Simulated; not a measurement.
# Na10S2CoO4, r2SCAN: a self-consistent calculation at fixed positions

Program: an electronic-structure code (development build), plane waves with its own PAW datasets. The cell is a crystal's, with a point defect. It was generated, and needn't be a real material.

## Input

Lengths are in Å, energies in eV and positions fractional. Keys for the starting density, mixing and convergence are left out.

```yaml
crystal:
  lattice:
    - [9.190723, 0.047416, -0.110555]
    - [0.023708, 4.595166, -0.046342]
    - [-0.09685, -0.081195, 7.999357]
  atoms:
    - { symbol: Na, position: [0.005038, 0.995221, 0.488794] }
    - { symbol: Na, position: [0.498582, 0.994545, 0.477004] }
    - { symbol: S, position: [0.258462, 0.47256, 0.50902] }
    - { symbol: S, position: [0.745576, 0.489511, 0.503529] }
    - { symbol: Na, position: [0.99229, 0.501726, 0.281312] }
    - { symbol: Na, position: [0.507564, 0.476968, 0.261655] }
    - { symbol: Na, position: [0.245266, 0.99576, 0.272228] }
    - { symbol: Na, position: [0.760353, 0.017351, 0.251706] }
    - { symbol: Na, position: [0.009706, 0.48527, 0.734767] }
    - { symbol: Na, position: [0.487679, 0.466446, 0.758135] }
    - { symbol: Na, position: [0.25181, 0.990314, 0.728244] }
    - { symbol: Na, position: [0.749456, 0.996322, 0.750197] }
    - { symbol: Co, position: [0.497971, 0.987527, 0.992595], spin: 3.0 }
    - { symbol: O, position: [0.011977, 0.984559, 0.205649] }
    - { symbol: O, position: [0.485383, 0.032133, 0.224329] }
    - { symbol: O, position: [0.012417, 0.001054, 0.77418] }
    - { symbol: O, position: [0.498571, 0.978556, 0.769409] }
kpoints:
  mp_grid: { grid: [2, 4, 3], shift: [0.5, 0.5, 0.5] }
magnetization:
  spin_polarized: true
scf:
  occupations: { method: fermi_dirac }
  lower_state_search: "off"
hamiltonian:
  pseudopotentials: { kind: paw }
  xc: r2scan
total_charge: -2
basis:
  ecutwfc: 500
```

## Result

- Free energy: -24104.5702 eV per cell, -1417.9159 eV per atom (its zero depends on the PAW datasets)
- Valence electrons: 145
- Spin: collinear
- Total spin moment of the cell: about 2.9 μB

Electrons near each atom are the smooth valence density's integral over a sphere (radii in Å: Na 1.40, S 1.32, Co 1.39, O 0.95). The spheres may overlap, only waves up to 11 Å⁻¹ are summed, and the values aren't ionic charges. The spin moments are the program's own, from other spheres that don't overlap.

| Atom | Electrons | Spin moment, μB |
|---|---|---|
| Na 1 | 8.50 | 0.00 |
| Na 2 | 8.55 | 0.00 |
| S 3 | 5.36 | 0.01 |
| S 4 | 5.32 | 0.02 |
| Na 5 | 8.38 | 0.00 |
| Na 6 | 8.51 | 0.00 |
| Na 7 | 8.48 | 0.00 |
| Na 8 | 8.34 | 0.01 |
| Na 9 | 8.40 | 0.00 |
| Na 10 | 8.43 | 0.01 |
| Na 11 | 8.47 | 0.00 |
| Na 12 | 8.35 | 0.00 |
| Co 13 | 16.99 | 1.79 |
| O 14 | 5.59 | 0.02 |
| O 15 | 5.73 | 0.12 |
| O 16 | 5.60 | 0.01 |
| O 17 | 5.74 | 0.13 |

Long-wave Fourier components of the smooth valence density, as its integral over the cell times exp(-iG·r), in electrons:

| h k l | d, Å | Re | Im |
|---|---|---|---|
| 1 0 0 | 9.188 | -15.9 | -2.39 |
| 0 0 1 | 7.996 | -12.3 | -0.26 |
| 1 0 -1 | 6.105 | -18.1 | 2.76 |
| 1 0 1 | 5.962 | -14.9 | 1.19 |
| 0 1 0 | 4.594 | 43.6 | -2.59 |
| 2 0 0 | 4.594 | 43.3 | 0.49 |
| 1 1 0 | 4.126 | -12.2 | -0.04 |
| 1 -1 0 | 4.093 | -13.5 | -3.48 |
| 2 0 -1 | 4.025 | 10.1 | 1.33 |
| 0 1 -1 | 4.019 | 12.6 | 2.56 |
| 0 0 2 | 3.998 | -41.0 | 5.59 |
| 0 1 1 | 3.950 | 10.0 | 0.70 |
| 2 0 1 | 3.943 | 12.0 | -0.65 |
| 1 1 -1 | 3.710 | -11.1 | 2.84 |

This state isn't known to be the ground state.
